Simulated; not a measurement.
# Mn2W2O8, PBE +U: a self-consistent calculation at fixed positions

Program: an electronic-structure code (development build), plane waves with its own PAW datasets. The cell matches entry 9013908 of the Crystallography Open Database, at 0.965 times its volume per atom.

## Input

Lengths are in Å, energies in eV and positions fractional. Keys for the starting density, mixing and convergence are left out.

```yaml
crystal:
  lattice:
    - [4.77041593, 0.0, 0.0]
    - [0.0, 5.69264166, 0.0]
    - [-0.09824031, 0.0, 4.93672881]
  atoms:
    - { symbol: Mn, position: [0.5, 0.6849, 0.25], spin: 4.5 }
    - { symbol: Mn, position: [0.5, 0.3151, 0.75], spin: -4.5 }
    - { symbol: W, position: [0.0, 0.18, 0.25], spin: 1.0 }
    - { symbol: W, position: [0.0, 0.82, 0.75], spin: -1.0 }
    - { symbol: O, position: [0.211, 0.102, 0.941] }
    - { symbol: O, position: [0.789, 0.102, 0.559] }
    - { symbol: O, position: [0.789, 0.898, 0.059] }
    - { symbol: O, position: [0.211, 0.898, 0.441] }
    - { symbol: O, position: [0.25, 0.375, 0.392] }
    - { symbol: O, position: [0.75, 0.375, 0.108] }
    - { symbol: O, position: [0.75, 0.625, 0.608] }
    - { symbol: O, position: [0.25, 0.625, 0.892] }
kpoints:
  mp_grid: { grid: [4, 3, 4], shift: [0.0, 0.5, 0.5] }
magnetization:
  spin_polarized: true
scf:
  occupations: { method: fermi_dirac, width: 0.0525 }
hamiltonian:
  pseudopotentials: { kind: paw }
  xc: pbe
  hubbard:
    projectors: all-electron-ortho-atomic
    sites: [{ species: Mn, l: d, u_eff: 4.35 }]
basis:
  ecutwfc: 420
```

## Result

- Free energy: -33108.7237 eV per cell, -2759.0603 eV per atom (its zero depends on the PAW datasets)
- Energy extrapolated to zero smearing: -33108.7237 eV per cell
- Valence electrons: 106
- k-points at the start of the run: 16
- Spin: collinear
- Total spin moment of the cell: about 0.0 μB

Electrons near each atom are the smooth valence density's integral over a sphere (radii in Å: Mn 1.40, W 1.40, O 0.95). The spheres may overlap, only waves up to 11 Å⁻¹ are summed, and the values aren't ionic charges. The spin moments are the program's own, from other spheres that don't overlap.

| Atom | Electrons | Spin moment, μB |
|---|---|---|
| Mn 1 | 14.18 | 4.13 |
| Mn 2 | 14.18 | -4.13 |
| W 3 | 13.89 | -0.01 |
| W 4 | 13.89 | 0.01 |
| O 5 | 5.83 | -0.01 |
| O 6 | 5.83 | -0.01 |
| O 7 | 5.83 | 0.01 |
| O 8 | 5.83 | 0.01 |
| O 9 | 5.83 | 0.00 |
| O 10 | 5.83 | 0.00 |
| O 11 | 5.83 | 0.00 |
| O 12 | 5.83 | 0.00 |

Long-wave Fourier components of the smooth valence density, as its integral over the cell times exp(-iG·r), in electrons:

| h k l | d, Å | Re | Im |
|---|---|---|---|
| 0 1 0 | 5.693 | 1.19 | 0.00 |
| 1 0 0 | 4.769 | 0.71 | 0.00 |
| 0 1 1 | 3.730 | 0.71 | 0.00 |
| 0 1 -1 | 3.730 | -0.71 | 0.00 |
| 1 1 0 | 3.656 | 20.1 | 0.00 |
| 1 -1 0 | 3.656 | 20.1 | 0.00 |
| 1 1 -1 | 2.960 | 30.6 | 0.00 |
| 1 -1 -1 | 2.960 | -30.6 | 0.00 |
| 1 1 1 | 2.917 | -30.0 | 0.00 |
| 1 -1 1 | 2.917 | 30.0 | 0.00 |
| 0 2 0 | 2.846 | -17.4 | 0.00 |
| 0 0 2 | 2.468 | -14.7 | 0.00 |
| 0 2 1 | 2.466 | -6.83 | 0.00 |
| 0 2 -1 | 2.466 | 6.83 | 0.00 |

This state isn't known to be the ground state.
